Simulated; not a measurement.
# Sn2, HSE06 with spin-orbit coupling: a self-consistent calculation at fixed positions

Program: an electronic-structure code (development build), plane waves with its own PAW datasets. The cell is strained, with displaced atoms. It was generated, and needn't be a real material.

## Input

Lengths are in Å, energies in eV and positions fractional. Keys for the starting density, mixing and convergence are left out.

```yaml
crystal:
  lattice:
    - [-0.033328, 0.112035, 3.25698]
    - [2.965329, -3.003567, 1.495262]
    - [2.927661, 2.932571, -1.556353]
  atoms:
    - { symbol: Sn, position: [0.06081, 0.947116, 0.963445] }
    - { symbol: Sn, position: [0.754851, 0.477479, 0.464011] }
kpoints:
  mp_grid: { grid: [4, 3, 3], shift: [0, 0, 0] }
magnetization:
  noncollinear: true
  spin_orbit: true
scf:
  occupations: { method: fermi_dirac, width: 0.0327 }
hamiltonian:
  pseudopotentials: { kind: paw_fr }
  xc: hse06
basis:
  ecutwfc: 420
```

## Result

The hybrid ran on the mesh above. Its free energy and density were then corrected to a 6×4×4 mesh, by adding the change that a PBE run showed between the two meshes.

- Free energy: -12052.3954 eV per cell, -6026.1977 eV per atom (its zero depends on the PAW datasets)
- Valence electrons: 28
- k-points at the start of the run: 19
- Spin: spinor wavefunctions, with every site's spin moment under 0.01 μB

Electrons near each atom are the smooth valence density's integral over a sphere (radii in Å: Sn 1.40). The spheres may overlap, only waves up to 11 Å⁻¹ are summed, and the values aren't ionic charges.

| Atom | Electrons |
|---|---|
| Sn 1 | 12.13 |
| Sn 2 | 12.13 |

Long-wave Fourier components of the smooth valence density, as its integral over the cell times exp(-iG·r), in electrons:

| h k l | d, Å | Re | Im |
|---|---|---|---|
| 0 1 0 | 4.265 | -0.46 | 1.91 |
| 0 0 1 | 4.169 | -0.01 | 0.04 |
| 0 1 -1 | 3.018 | 16.2 | 0.15 |
| 1 0 0 | 2.947 | 7.67 | 5.01 |
| 0 1 1 | 2.946 | 14.2 | 7.10 |
| 1 0 -1 | 2.870 | 4.42 | -12.1 |
| 1 1 0 | 2.823 | 8.54 | -8.03 |
| 1 1 -1 | 2.784 | 8.19 | 5.47 |
| 1 -1 0 | 2.158 | 3.34 | -9.37 |
| 0 2 0 | 2.132 | 9.85 | 5.05 |
| 1 -1 -1 | 2.114 | 5.42 | 0.62 |
| 1 0 1 | 2.113 | 6.56 | -6.29 |
| 0 0 2 | 2.084 | 9.85 | 4.83 |
| 1 1 1 | 2.054 | 3.50 | 6.02 |

This state isn't known to be the ground state.
